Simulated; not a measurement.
# Ni2O2, PBE +U with spin-orbit coupling: a self-consistent calculation at fixed positions

Program: an electronic-structure code (development build), plane waves with its own PAW datasets. The cell is strained, with displaced atoms. It was generated, and needn't be a real material.

## Input

Lengths are in Å, energies in eV and positions fractional. Keys for the starting density, mixing and convergence are left out.

```yaml
crystal:
  lattice:
    - [-2.108004, 0.010028, 2.129963]
    - [2.095901, -0.01972, 2.117861]
    - [-0.029748, 4.243774, -0.009691]
  atoms:
    - { symbol: Ni, position: [0.011849, 0.986568, 0.006558], spin: 2, spin_axis: [0.12932, 0.97337, -0.18927] }
    - { symbol: Ni, position: [0.464037, 0.540437, 0.499607], spin: 2, spin_axis: [0.12932, 0.97337, -0.18927] }
    - { symbol: O, position: [0.992991, 0.9954, 0.524009] }
    - { symbol: O, position: [0.540988, 0.505699, 0.007262] }
kpoints:
  mp_grid: { grid: [6, 6, 4], shift: [0.5, 0.5, 0.0] }
magnetization:
  noncollinear: true
  spin_orbit: true
scf:
  occupations: { method: fermi_dirac }
hamiltonian:
  pseudopotentials: { kind: paw_fr }
  xc: pbe
  hubbard:
    projectors: all-electron-ortho-atomic
    sites: [{ species: Ni, l: d, u: 7.78, j: 0.99 }]
basis:
  ecutwfc: 420
```

## Result

- Free energy: -12810.5324 eV per cell, -3202.6331 eV per atom (its zero depends on the PAW datasets)
- Energy extrapolated to zero smearing: -12810.5324 eV per cell
- Valence electrons: 48
- k-points at the start of the run: 144
- Spin: spinor wavefunctions
- Total spin moment of the cell: about (0.5, 3.8, -0.8) μB

Electrons near each atom are the smooth valence density's integral over a sphere (radii in Å: Ni 1.38, O 0.95). The spheres may overlap, only waves up to 11 Å⁻¹ are summed, and the values aren't ionic charges. The spin moments are the program's own, under a smooth weight round each atom that overlaps its neighbours', so an atom can show some of a neighbour's spin and they needn't add up to the total.

| Atom | Electrons | Spin moment (x, y, z), μB |
|---|---|---|
| Ni 1 | 17.51 | 0.14, 1.71, -0.34 |
| Ni 2 | 17.52 | 0.30, 1.69, -0.34 |
| O 3 | 5.74 | 0.06, 0.38, -0.08 |
| O 4 | 5.73 | 0.04, 0.37, -0.07 |

Eigenvalues of the Hubbard occupation matrices (spin and orbital together):

- Ni 1 3d: 0.11 0.11 1.00 1.00 1.00 1.00 1.00 1.00 1.00 1.00
- Ni 2 3d: 0.10 0.12 1.00 1.00 1.00 1.00 1.00 1.00 1.00 1.00

Long-wave Fourier components of the smooth valence density, as its integral over the cell times exp(-iG·r), in electrons:

| h k l | d, Å | Re | Im |
|---|---|---|---|
| 0 0 1 | 4.243 | 0.04 | -0.11 |
| 1 0 0 | 2.997 | 0.45 | -2.66 |
| 0 1 0 | 2.979 | 0.39 | 4.80 |
| 1 0 1 | 2.456 | 16.3 | 2.93 |
| 0 1 -1 | 2.454 | 16.0 | -2.29 |
| 1 0 -1 | 2.440 | 16.3 | 2.34 |
| 0 1 1 | 2.423 | 16.0 | -1.69 |
| 1 1 0 | 2.124 | 28.3 | -0.90 |
| 0 0 2 | 2.122 | 28.2 | -2.11 |
| 1 -1 0 | 2.102 | 26.7 | 2.64 |
| 1 1 -1 | 1.903 | -0.03 | -0.49 |
| 1 1 1 | 1.896 | -0.15 | -0.76 |
| 1 -1 1 | 1.894 | 0.87 | -6.99 |
| 1 -1 -1 | 1.873 | 1.03 | -6.65 |

This state isn't known to be the ground state.
